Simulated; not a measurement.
# Ni4O8Zn2, LDA: a self-consistent calculation at fixed positions

Program: an electronic-structure code (development build), plane waves with its own PAW datasets. The cell is disordered. It was generated, and needn't be a real material.

## Input

Lengths are in Å, energies in eV and positions fractional. Keys for the starting density, mixing and convergence are left out.

```yaml
crystal:
  lattice:
    - [5.779443, -0.676048, -0.488147]
    - [0.259718, 5.030877, 0.747525]
    - [-0.387911, -0.709378, 5.180542]
  atoms:
    - { symbol: Ni, position: [0.145457, 0.036981, 0.129175] }
    - { symbol: Ni, position: [0.97611, 0.682352, 0.567374] }
    - { symbol: Ni, position: [0.699974, 0.108539, 0.120604] }
    - { symbol: Ni, position: [0.552009, 0.604476, 0.148995] }
    - { symbol: O, position: [0.732337, 0.181688, 0.651585] }
    - { symbol: O, position: [0.068305, 0.443489, 0.924019] }
    - { symbol: O, position: [0.714415, 0.783235, 0.818844] }
    - { symbol: O, position: [0.972077, 0.112656, 0.475326] }
    - { symbol: O, position: [0.17517, 0.385041, 0.397012] }
    - { symbol: O, position: [0.619492, 0.503506, 0.5717] }
    - { symbol: O, position: [0.451343, 0.246229, 0.370513] }
    - { symbol: O, position: [0.934538, 0.651672, 0.135666] }
    - { symbol: Zn, position: [0.405022, 0.844499, 0.529853] }
    - { symbol: Zn, position: [0.365982, 0.275874, 0.779054] }
kpoints:
  mp_grid: { grid: [3, 4, 4], shift: [0.0, 0.5, 0.5] }
magnetization:
  spin_polarized: false
scf:
  occupations: { method: fermi_dirac }
  lower_state_search: "off"
hamiltonian:
  pseudopotentials: { kind: paw }
  xc: lda
basis:
  ecutwfc: 420
```

## Result

- Free energy: -33997.5112 eV per cell, -2428.3937 eV per atom (its zero depends on the PAW datasets)
- Energy extrapolated to zero smearing: -33997.2571 eV per cell
- Valence electrons: 144
- k-points at the start of the run: 24
- Spin: not polarised

Electrons near each atom are the smooth valence density's integral over a sphere (radii in Å: Ni 1.38, O 0.95, Zn 1.40). The spheres may overlap, only waves up to 11 Å⁻¹ are summed, and the values aren't ionic charges.

| Atom | Electrons |
|---|---|
| Ni 1 | 17.25 |
| Ni 2 | 17.24 |
| Ni 3 | 17.18 |
| Ni 4 | 17.28 |
| O 5 | 5.29 |
| O 6 | 5.33 |
| O 7 | 5.36 |
| O 8 | 5.33 |
| O 9 | 5.37 |
| O 10 | 5.42 |
| O 11 | 5.45 |
| O 12 | 5.30 |
| Zn 13 | 11.24 |
| Zn 14 | 11.29 |

Long-wave Fourier components of the smooth valence density, as its integral over the cell times exp(-iG·r), in electrons:

| h k l | d, Å | Re | Im |
|---|---|---|---|
| 1 0 0 | 5.765 | -3.33 | 5.30 |
| 0 0 1 | 5.191 | -1.12 | -15.0 |
| 0 1 0 | 5.078 | 2.91 | -0.35 |
| 1 0 -1 | 4.158 | -6.92 | 2.95 |
| 1 -1 0 | 3.962 | 13.0 | -9.57 |
| 1 1 0 | 3.675 | -2.41 | 4.11 |
| 0 1 -1 | 3.636 | 10.7 | -0.98 |
| 0 1 1 | 3.624 | 5.85 | -20.6 |
| 1 0 1 | 3.614 | -4.67 | 9.52 |
| 1 -1 -1 | 3.303 | 7.14 | 16.6 |
| 1 1 -1 | 3.138 | 19.5 | 12.1 |
| 1 -1 1 | 3.016 | 17.9 | 1.66 |
| 2 0 0 | 2.882 | 14.1 | -15.6 |
| 1 1 1 | 2.878 | -8.90 | -22.8 |

This state isn't known to be the ground state.
